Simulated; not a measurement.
# La2F2O3Se2Br4Au4, PBE: a self-consistent calculation at fixed positions

Program: an electronic-structure code (development build), plane waves with its own PAW datasets. The cell is a stack of two films. It was generated, and needn't be a real material.

## Input

Lengths are in Å, energies in eV and positions fractional. Keys for the starting density, mixing and convergence are left out.

```yaml
crystal:
  lattice:
    - [4.259948, 0.000462, 0.00363]
    - [0.000462, 4.248029, -0.005252]
    - [0.019211, -0.027789, 22.857792]
  atoms:
    - { symbol: La, position: [0.533448, 0.344479, 0.138952] }
    - { symbol: La, position: [0.054606, 0.894006, 0.034672] }
    - { symbol: F, position: [0.029822, 0.383914, 0.281479] }
    - { symbol: F, position: [0.523389, 0.845343, 0.2817] }
    - { symbol: O, position: [0.016777, 0.378613, 0.086904] }
    - { symbol: O, position: [0.531594, 0.874171, 0.085464] }
    - { symbol: O, position: [0.540885, 0.344725, 0.283954] }
    - { symbol: Se, position: [0.041315, 0.864609, 0.210696] }
    - { symbol: Se, position: [0.033707, 0.863488, 0.360119] }
    - { symbol: Br, position: [0.1227, 0.303655, 0.64377] }
    - { symbol: Br, position: [0.109888, 0.280028, 0.931112] }
    - { symbol: Br, position: [0.628283, 0.780283, 0.745682] }
    - { symbol: Br, position: [0.592521, 0.769767, 0.454546] }
    - { symbol: Au, position: [0.877805, 0.031143, 0.553716] }
    - { symbol: Au, position: [0.353857, 0.029233, 0.83884] }
    - { symbol: Au, position: [0.361785, 0.537303, 0.54783] }
    - { symbol: Au, position: [0.871144, 0.525821, 0.841339] }
kpoints:
  mp_grid: { grid: [4, 4, 1], shift: [0.0, 0.5, 0.0] }
magnetization:
  spin_polarized: false
scf:
  occupations: { method: fermi_dirac }
  lower_state_search: "off"
hamiltonian:
  pseudopotentials: { kind: paw }
  xc: pbe
basis:
  ecutwfc: 420
```

## Result

- Free energy: -90484.1564 eV per cell, -5322.5974 eV per atom (its zero depends on the PAW datasets)
- Energy extrapolated to zero smearing: -90483.9106 eV per cell
- Valence electrons: 190
- k-points at the start of the run: 8
- Spin: not polarised

Electrons near each atom are the smooth valence density's integral over a sphere (radii in Å: La 1.40, F 0.96, O 0.95, Se 1.40, Br 1.40, Au 1.40). The spheres may overlap, only waves up to 11 Å⁻¹ are summed, and the values aren't ionic charges.

| Atom | Electrons |
|---|---|
| La 1 | 8.17 |
| La 2 | 8.25 |
| F 3 | 6.45 |
| F 4 | 6.47 |
| O 5 | 5.65 |
| O 6 | 5.66 |
| O 7 | 5.11 |
| Se 8 | 14.68 |
| Se 9 | 14.37 |
| Br 10 | 6.02 |
| Br 11 | 6.21 |
| Br 12 | 5.97 |
| Br 13 | 5.95 |
| Au 14 | 17.66 |
| Au 15 | 17.72 |
| Au 16 | 17.72 |
| Au 17 | 17.73 |

Long-wave Fourier components of the smooth valence density, as its integral over the cell times exp(-iG·r), in electrons:

| h k l | d, Å | Re | Im |
|---|---|---|---|
| 0 0 1 | 22.858 | -3.03 | -7.07 |
| 0 0 2 | 11.429 | -6.38 | 4.13 |
| 0 0 3 | 7.619 | -38.5 | 28.7 |
| 0 0 4 | 5.714 | -10.9 | -62.8 |
| 0 0 5 | 4.572 | -0.52 | -4.83 |
| 1 0 0 | 4.260 | 22.1 | -7.68 |
| 0 1 0 | 4.248 | 13.4 | 15.2 |
| 1 0 1 | 4.189 | 1.20 | -12.5 |
| 1 0 -1 | 4.187 | 4.16 | 7.47 |
| 0 1 -1 | 4.178 | -13.2 | 0.43 |
| 0 1 1 | 4.175 | 12.2 | -18.0 |
| 1 0 2 | 3.994 | -0.60 | 3.01 |
| 1 0 -2 | 3.990 | -1.20 | -7.18 |
| 0 1 -2 | 3.985 | 6.94 | -8.34 |

This state isn't known to be the ground state.
